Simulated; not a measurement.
# As8Pr4Ag4, PBE: a self-consistent calculation at fixed positions

Program: an electronic-structure code (development build), plane waves with its own PAW datasets. The cell is a crystal's, with a point defect. It was generated, and needn't be a real material.

## Input

Lengths are in Å, energies in eV and positions fractional. Keys for the starting density, mixing and convergence are left out.

```yaml
crystal:
  lattice:
    - [20.908993, 0.006145, -0.004143]
    - [0.001171, 3.975745, 0.010272]
    - [-0.000802, 0.010429, 4.049894]
  atoms:
    - { symbol: As, position: [0.995223, 0.292985, 0.260891] }
    - { symbol: As, position: [0.493154, 0.798302, 0.719278] }
    - { symbol: Pr, position: [0.49426, 0.31186, 0.288056] }
    - { symbol: As, position: [0.005776, 0.740679, 0.799465] }
    - { symbol: Pr, position: [0.111901, 0.249433, 0.720672] }
    - { symbol: As, position: [0.38398, 0.77968, 0.220995] }
    - { symbol: Pr, position: [0.615833, 0.237295, 0.798049] }
    - { symbol: Pr, position: [0.897363, 0.75735, 0.258498] }
    - { symbol: Ag, position: [0.251139, 0.354035, 0.26479] }
    - { symbol: Ag, position: [0.236838, 0.710996, 0.708895] }
    - { symbol: Ag, position: [0.753249, 0.242304, 0.26259] }
    - { symbol: Ag, position: [0.756718, 0.814801, 0.853817] }
    - { symbol: As, position: [0.335811, 0.280484, 0.760475] }
    - { symbol: As, position: [0.151979, 0.735688, 0.279121] }
    - { symbol: As, position: [0.846804, 0.282798, 0.786147] }
    - { symbol: As, position: [0.664491, 0.750159, 0.286444] }
kpoints:
  mp_grid: { grid: [1, 5, 5], shift: [0.0, 0.5, 0.0] }
magnetization:
  spin_polarized: false
scf:
  occupations: { method: fermi_dirac }
  lower_state_search: "off"
hamiltonian:
  pseudopotentials: { kind: paw }
  xc: pbe
basis:
  ecutwfc: 420
```

## Result

- Free energy: -96954.3073 eV per cell, -6059.6442 eV per atom (its zero depends on the PAW datasets)
- Energy extrapolated to zero smearing: -96953.5208 eV per cell
- Valence electrons: 248
- k-points at the start of the run: 13
- Spin: not polarised

Electrons near each atom are the smooth valence density's integral over a sphere (radii in Å: As 1.40, Pr 1.40, Ag 1.40). The spheres may overlap, only waves up to 11 Å⁻¹ are summed, and the values aren't ionic charges.

| Atom | Electrons |
|---|---|
| As 1 | 14.11 |
| As 2 | 14.29 |
| Pr 3 | 10.66 |
| As 4 | 14.07 |
| Pr 5 | 10.52 |
| As 6 | 13.78 |
| Pr 7 | 10.51 |
| Pr 8 | 10.52 |
| Ag 9 | 18.33 |
| Ag 10 | 18.37 |
| Ag 11 | 18.26 |
| Ag 12 | 18.27 |
| As 13 | 13.83 |
| As 14 | 14.29 |
| As 15 | 14.14 |
| As 16 | 14.17 |

Long-wave Fourier components of the smooth valence density, as its integral over the cell times exp(-iG·r), in electrons:

| h k l | d, Å | Re | Im |
|---|---|---|---|
| 1 0 0 | 20.909 | 5.87 | -3.07 |
| 2 0 0 | 10.454 | -32.9 | 3.53 |
| 3 0 0 | 6.970 | 1.37 | -5.49 |
| 4 0 0 | 5.227 | 39.2 | 6.55 |
| 5 0 0 | 4.182 | 7.46 | 0.73 |
| 0 0 1 | 4.050 | 2.50 | -4.17 |
| 1 0 -1 | 3.976 | 2.02 | 15.5 |
| 0 1 0 | 3.976 | -11.8 | 10.2 |
| 1 0 1 | 3.976 | 4.98 | 14.2 |
| 1 1 0 | 3.906 | -0.03 | 14.3 |
| 1 -1 0 | 3.905 | -13.9 | 23.7 |
| 2 0 -1 | 3.777 | 2.46 | 3.24 |
| 2 0 1 | 3.776 | -8.61 | 14.6 |
| 2 1 0 | 3.717 | 17.0 | 4.14 |

This state isn't known to be the ground state.
